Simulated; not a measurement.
# Li2ZrSO6, PBE: a self-consistent calculation at fixed positions

Program: an electronic-structure code (development build), plane waves with its own PAW datasets. The cell is a known structure type with other elements put in, then strained and with its atoms displaced. It was generated, and needn't be a real material.

## Input

Lengths are in Å, energies in eV and positions fractional. Keys for the starting density, mixing and convergence are left out.

```yaml
crystal:
  lattice:
    - [5.06577, 3.0e-05, 0.000389]
    - [-2.532859, 4.385286, -0.001448]
    - [-2.532529, 1.46046, 4.519745]
  atoms:
    - { symbol: Li, position: [0.291646, 0.714308, 0.873786], spin: 0.1 }
    - { symbol: Li, position: [0.765538, 0.241894, 0.292529], spin: 0.1 }
    - { symbol: Zr, position: [0.998149, 0.999443, 0.984699], spin: 0.1 }
    - { symbol: S, position: [0.5017, 0.517642, 0.495803], spin: 0.1 }
    - { symbol: O, position: [0.150588, 0.291306, 0.230457], spin: 0.1 }
    - { symbol: O, position: [0.716519, 0.627704, 0.227432], spin: 0.1 }
    - { symbol: O, position: [0.387155, 0.867914, 0.23747], spin: 0.1 }
    - { symbol: O, position: [0.248694, 0.391833, 0.71648], spin: 0.1 }
    - { symbol: O, position: [0.625049, 0.11074, 0.731835], spin: 0.1 }
    - { symbol: O, position: [0.885085, 0.764317, 0.746811], spin: 0.1 }
kpoints:
  mp_grid: { grid: [4, 4, 4], shift: [0.0, 0.0, 0.5] }
magnetization:
  spin_polarized: true
scf:
  occupations: { method: fermi_dirac, width: 0.0958 }
hamiltonian:
  pseudopotentials: { kind: paw }
  xc: pbe
basis:
  ecutwfc: 420
total_charge: 1.0
```

## Result

- Free energy: -8906.6454 eV per cell, -890.6645 eV per atom (its zero depends on the PAW datasets)
- Energy extrapolated to zero smearing: -8906.5563 eV per cell
- Valence electrons: 59
- k-points at the start of the run: 32
- Spin: collinear
- Total spin moment of the cell: about 0.8 μB

Electrons near each atom are the smooth valence density's integral over a sphere (radii in Å: Li 1.40, Zr 1.40, S 1.32, O 0.95). The spheres may overlap, only waves up to 11 Å⁻¹ are summed, and the values aren't ionic charges. The spin moments are the program's own, from other spheres that don't overlap.

| Atom | Electrons | Spin moment, μB |
|---|---|---|
| Li 1 | 3.53 | 0.00 |
| Li 2 | 3.33 | 0.00 |
| Zr 3 | 11.06 | 0.00 |
| S 4 | 5.68 | -0.01 |
| O 5 | 5.58 | 0.20 |
| O 6 | 5.61 | 0.16 |
| O 7 | 5.65 | 0.10 |
| O 8 | 5.62 | 0.07 |
| O 9 | 5.58 | 0.17 |
| O 10 | 5.67 | 0.06 |

Long-wave Fourier components of the smooth valence density, as its integral over the cell times exp(-iG·r), in electrons:

| h k l | d, Å | Re | Im |
|---|---|---|---|
| 0 0 1 | 4.520 | 5.53 | 0.11 |
| 1 0 0 | 4.173 | 2.39 | -0.42 |
| 0 1 0 | 4.173 | 3.11 | 1.52 |
| 1 -1 -1 | 4.173 | 3.51 | -0.98 |
| 1 -1 0 | 3.684 | 10.3 | 4.33 |
| 1 0 -1 | 3.683 | 10.7 | -3.74 |
| 0 1 1 | 3.681 | 9.87 | 4.93 |
| 0 1 -1 | 2.683 | 6.39 | 0.81 |
| 1 0 1 | 2.682 | 5.96 | 0.68 |
| 1 -1 -2 | 2.682 | 4.54 | 0.64 |
| 2 -1 -1 | 2.533 | -1.39 | 0.33 |
| 1 1 0 | 2.532 | -1.32 | 1.29 |
| 1 -2 -1 | 2.532 | -0.19 | 0.70 |
| 1 -1 1 | 2.307 | 3.06 | 0.43 |

This state isn't known to be the ground state.
